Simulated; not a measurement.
# Hf2Au, PBE: a self-consistent calculation at fixed positions

Program: an electronic-structure code (development build), plane waves with its own PAW datasets. The cell is disordered. It was generated, and needn't be a real material.

## Input

Lengths are in Å, energies in eV and positions fractional. Keys for the starting density, mixing and convergence are left out.

```yaml
crystal:
  lattice:
    - [3.35429, 0.344512, 0.227466]
    - [-0.084047, 4.599893, 0.266296]
    - [-0.252875, -0.394053, 4.321842]
  atoms:
    - { symbol: Hf, position: [0.738035, 0.071934, 0.834285] }
    - { symbol: Hf, position: [0.690628, 0.523298, 0.349991] }
    - { symbol: Au, position: [0.240945, 0.047685, 0.333289] }
kpoints:
  mp_grid: { grid: [5, 4, 4], shift: [0.0, 0.5, 0.5] }
magnetization:
  spin_polarized: false
scf:
  occupations: { method: fermi_dirac }
  lower_state_search: "off"
hamiltonian:
  pseudopotentials: { kind: paw }
  xc: pbe
basis:
  ecutwfc: 420
```

## Result

- Free energy: -44591.3611 eV per cell, -14863.7870 eV per atom (its zero depends on the PAW datasets)
- Energy extrapolated to zero smearing: -44591.3018 eV per cell
- Valence electrons: 71
- k-points at the start of the run: 40
- Spin: not polarised

Electrons near each atom are the smooth valence density's integral over a sphere (radii in Å: Hf 1.40, Au 1.40). The spheres may overlap, only waves up to 11 Å⁻¹ are summed, and the values aren't ionic charges.

| Atom | Electrons |
|---|---|
| Hf 1 | 24.02 |
| Hf 2 | 23.96 |
| Au 3 | 18.24 |

Long-wave Fourier components of the smooth valence density, as its integral over the cell times exp(-iG·r), in electrons:

| h k l | d, Å | Re | Im |
|---|---|---|---|
| 0 1 0 | 4.588 | 12.6 | -10.7 |
| 0 0 1 | 4.345 | -9.14 | -11.7 |
| 1 0 0 | 3.367 | -7.46 | 23.1 |
| 0 1 -1 | 3.207 | 7.03 | -22.0 |
| 0 1 1 | 3.106 | 18.2 | 14.3 |
| 1 1 0 | 2.835 | 7.25 | -11.5 |
| 1 0 1 | 2.665 | -8.12 | 7.63 |
| 1 0 -1 | 2.658 | 13.1 | 1.27 |
| 1 -1 0 | 2.608 | 3.36 | -9.48 |
| 1 1 -1 | 2.394 | 32.8 | 15.8 |
| 1 1 1 | 2.356 | -28.5 | 23.1 |
| 0 2 0 | 2.294 | 29.1 | -19.9 |
| 1 -1 1 | 2.256 | -35.9 | 2.92 |
| 1 -1 -1 | 2.216 | 17.4 | 30.5 |

This state isn't known to be the ground state.
